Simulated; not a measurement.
# Bi2Hf2W2, a composed functional: a self-consistent calculation at fixed positions

Program: an electronic-structure code (development build), plane waves with its own PAW datasets. The cell is a known structure type with other elements put in, at an estimated volume. It was generated, and needn't be a real material.

## Input

Lengths are in Å, energies in eV and positions fractional. Keys for the starting density, mixing and convergence are left out.

```yaml
crystal:
  lattice:
    - [3.84536724, 0.0, 0.0]
    - [0.0, 3.84536724, 0.0]
    - [0.0, 0.0, 8.45767828]
  atoms:
    - { symbol: Bi, position: [0.0, 0.0, 0.0] }
    - { symbol: Bi, position: [0.5, 0.5, 0.0] }
    - { symbol: Hf, position: [0.0, 0.5, 0.275] }
    - { symbol: Hf, position: [0.5, 0.0, 0.725] }
    - { symbol: W, position: [0.0, 0.5, 0.617] }
    - { symbol: W, position: [0.5, 0.0, 0.383] }
kpoints:
  mp_grid: { grid: [5, 5, 2], shift: [0.0, 0.0, 0.0] }
magnetization:
  spin_polarized: false
scf:
  occupations: { method: fermi_dirac }
  lower_state_search: "off"
hamiltonian:
  pseudopotentials: { kind: paw }
  xc:
    exchange: { pbe: { weight: 1.0, kappa: 0.546, mu: 0.2484 } }
    correlation: pbe
basis:
  ecutwfc: 420
```

## Result

- Free energy: -77169.0381 eV per cell, -12861.5064 eV per atom (its zero depends on the PAW datasets)
- Energy extrapolated to zero smearing: -77168.9508 eV per cell
- Valence electrons: 110
- k-points at the start of the run: 12
- Spin: not polarised

Electrons near each atom are the smooth valence density's integral over a sphere (radii in Å: Bi 1.40, Hf 1.40, W 1.40). The spheres may overlap, only waves up to 11 Å⁻¹ are summed, and the values aren't ionic charges.

| Atom | Electrons |
|---|---|
| Bi 1 | 13.35 |
| Bi 2 | 13.35 |
| Hf 3 | 24.24 |
| Hf 4 | 24.24 |
| W 5 | 12.20 |
| W 6 | 12.20 |

Long-wave Fourier components of the smooth valence density, as its integral over the cell times exp(-iG·r), in electrons:

| h k l | d, Å | Re | Im |
|---|---|---|---|
| 0 0 1 | 8.458 | 0.52 | 0.00 |
| 0 0 2 | 4.229 | -16.6 | 0.00 |
| 0 1 1 | 3.501 | 0.00 | 26.3 |
| 0 1 -1 | 3.501 | 0.00 | -26.3 |
| 1 0 1 | 3.501 | 0.00 | -26.3 |
| 1 0 -1 | 3.501 | 0.00 | 26.3 |
| 0 1 2 | 2.845 | 0.00 | 3.19 |
| 0 1 -2 | 2.845 | 0.00 | -3.19 |
| 1 0 2 | 2.845 | 0.00 | -3.19 |
| 1 0 -2 | 2.845 | 0.00 | 3.19 |
| 0 0 3 | 2.819 | 37.9 | 0.00 |
| 1 1 0 | 2.719 | -31.1 | 0.00 |
| 1 -1 0 | 2.719 | -31.1 | 0.00 |
| 1 1 1 | 2.589 | 27.0 | 0.00 |

This state isn't known to be the ground state.
